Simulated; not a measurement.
# Ga2SiTi3Sc3, PBEsol: a self-consistent calculation at fixed positions

Program: an electronic-structure code (development build), plane waves with its own PAW datasets. The cell is a known structure type with other elements put in, at an estimated volume. It was generated, and needn't be a real material.

## Input

Lengths are in Å, energies in eV and positions fractional. Keys for the starting density, mixing and convergence are left out.

```yaml
crystal:
  lattice:
    - [3.364972, 5.828303, 0.0]
    - [-3.364972, 5.828303, 0.0]
    - [0.0, 0.0, 4.108329]
  atoms:
    - { symbol: Ga, position: [0.3333, 0.3334, 0.0] }
    - { symbol: Ga, position: [0.6667, 0.6666, 0.0] }
    - { symbol: Si, position: [0.0, 0.0, 0.5] }
    - { symbol: Ti, position: [0.237, 0.763, 0.0] }
    - { symbol: Ti, position: [0.763, 0.0, 0.0] }
    - { symbol: Ti, position: [0.0, 0.237, 0.0] }
    - { symbol: Sc, position: [0.567, 0.433, 0.5] }
    - { symbol: Sc, position: [0.433, 0.0, 0.5] }
    - { symbol: Sc, position: [0.0, 0.567, 0.5] }
kpoints:
  mp_grid: { grid: [3, 3, 5], shift: [0.0, 0.0, 0.5] }
magnetization:
  spin_polarized: false
scf:
  occupations: { method: fermi_dirac }
  lower_state_search: "off"
hamiltonian:
  pseudopotentials: { kind: paw }
  xc: pbesol
basis:
  ecutwfc: 420
```

## Result

- Free energy: -21867.9741 eV per cell, -2429.7749 eV per atom (its zero depends on the PAW datasets)
- Energy extrapolated to zero smearing: -21867.7582 eV per cell
- Valence electrons: 99
- k-points at the start of the run: 12
- Spin: not polarised

Electrons near each atom are the smooth valence density's integral over a sphere (radii in Å: Ga 1.40, Si 1.40, Ti 1.40, Sc 1.40). The spheres may overlap, only waves up to 11 Å⁻¹ are summed, and the values aren't ionic charges.

| Atom | Electrons |
|---|---|
| Ga 1 | 12.40 |
| Ga 2 | 12.40 |
| Si 3 | 3.61 |
| Ti 4 | 11.04 |
| Ti 5 | 11.04 |
| Ti 6 | 11.04 |
| Sc 7 | 9.54 |
| Sc 8 | 9.54 |
| Sc 9 | 9.54 |

Long-wave Fourier components of the smooth valence density, as its integral over the cell times exp(-iG·r), in electrons:

| h k l | d, Å | Re | Im |
|---|---|---|---|
| 1 0 0 | 5.828 | -4.35 | 0.00 |
| 1 1 0 | 5.828 | -4.35 | 0.00 |
| 0 1 0 | 5.828 | -4.36 | 0.00 |
| 0 0 1 | 4.108 | 22.3 | 0.00 |
| 2 1 0 | 3.365 | 6.39 | -3.66 |
| 1 2 0 | 3.365 | 6.39 | 3.66 |
| 1 -1 0 | 3.365 | 6.39 | 3.66 |
| 1 0 1 | 3.358 | 3.81 | 0.00 |
| 1 0 -1 | 3.358 | 3.81 | 0.00 |
| 1 1 1 | 3.358 | 3.81 | 0.00 |
| 1 1 -1 | 3.358 | 3.81 | 0.00 |
| 0 1 1 | 3.358 | 3.80 | 0.00 |
| 0 1 -1 | 3.358 | 3.80 | 0.00 |
| 2 0 0 | 2.914 | -0.53 | 0.00 |

This state isn't known to be the ground state.
